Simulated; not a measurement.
# Dy2Ga4C4, PBE: a self-consistent calculation at fixed positions

Program: an electronic-structure code (development build), plane waves with its own PAW datasets. The cell is a known structure type with other elements put in, at an estimated volume. It was generated, and needn't be a real material.

## Input

Lengths are in Å, energies in eV and positions fractional. Keys for the starting density, mixing and convergence are left out.

```yaml
crystal:
  lattice:
    - [5.95456698, 0.0, 0.0]
    - [0.0, 5.95456698, 0.0]
    - [0.0, 0.0, 3.96384256]
  atoms:
    - { symbol: Dy, position: [0.0, 0.0, 0.0], spin: 5.0 }
    - { symbol: Dy, position: [0.5, 0.5, 0.0], spin: -5.0 }
    - { symbol: Ga, position: [0.3633, 0.8633, 0.5] }
    - { symbol: Ga, position: [0.1367, 0.3633, 0.5] }
    - { symbol: Ga, position: [0.6367, 0.1367, 0.5] }
    - { symbol: Ga, position: [0.8633, 0.6367, 0.5] }
    - { symbol: C, position: [0.1636, 0.6636, 0.5] }
    - { symbol: C, position: [0.3364, 0.1636, 0.5] }
    - { symbol: C, position: [0.8364, 0.3364, 0.5] }
    - { symbol: C, position: [0.6636, 0.8364, 0.5] }
kpoints:
  mp_grid: { grid: [3, 3, 5], shift: [0.0, 0.0, 0.0] }
magnetization:
  spin_polarized: true
scf:
  occupations: { method: fermi_dirac }
hamiltonian:
  pseudopotentials: { kind: paw }
  xc: pbe
basis:
  ecutwfc: 420
```

## Result

- Free energy: -37336.6305 eV per cell, -3733.6630 eV per atom (its zero depends on the PAW datasets)
- Energy extrapolated to zero smearing: -37336.4836 eV per cell
- Valence electrons: 108
- k-points at the start of the run: 23 (the crystal's symmetry wasn't imposed)
- Spin: collinear
- Total spin moment of the cell: about 0.0 μB

Electrons near each atom are the smooth valence density's integral over a sphere (radii in Å: Dy 1.40, Ga 1.40, C 1.06). The spheres may overlap, only waves up to 11 Å⁻¹ are summed, and the values aren't ionic charges. The spin moments are the program's own, from other spheres that don't overlap.

| Atom | Electrons | Spin moment, μB |
|---|---|---|
| Dy 1 | 17.84 | 4.51 |
| Dy 2 | 17.84 | -4.51 |
| Ga 3 | 13.92 | 0.00 |
| Ga 4 | 13.92 | 0.00 |
| Ga 5 | 13.92 | 0.00 |
| Ga 6 | 13.92 | 0.00 |
| C 7 | 4.35 | 0.00 |
| C 8 | 4.35 | 0.00 |
| C 9 | 4.35 | 0.00 |
| C 10 | 4.35 | 0.00 |

Long-wave Fourier components of the smooth valence density, as its integral over the cell times exp(-iG·r), in electrons:

| h k l | d, Å | Re | Im |
|---|---|---|---|
| 1 1 0 | 4.210 | 9.15 | 0.00 |
| 1 -1 0 | 4.210 | 9.15 | 0.00 |
| 0 0 1 | 3.964 | -24.0 | 0.00 |
| 0 2 0 | 2.977 | 15.0 | 0.00 |
| 2 0 0 | 2.977 | 15.0 | 0.00 |
| 1 1 1 | 2.886 | 42.3 | 0.00 |
| 1 1 -1 | 2.886 | 42.3 | 0.00 |
| 1 -1 1 | 2.886 | 42.3 | 0.00 |
| 1 -1 -1 | 2.886 | 42.3 | 0.00 |
| 1 2 0 | 2.663 | 18.7 | 0.00 |
| 1 -2 0 | 2.663 | -18.7 | 0.00 |
| 2 1 0 | 2.663 | -18.7 | 0.00 |
| 2 -1 0 | 2.663 | 18.7 | 0.00 |
| 0 2 1 | 2.381 | 29.0 | 0.00 |

This state isn't known to be the ground state. An open f shell has many self-consistent states, and a run often ends in a higher one.
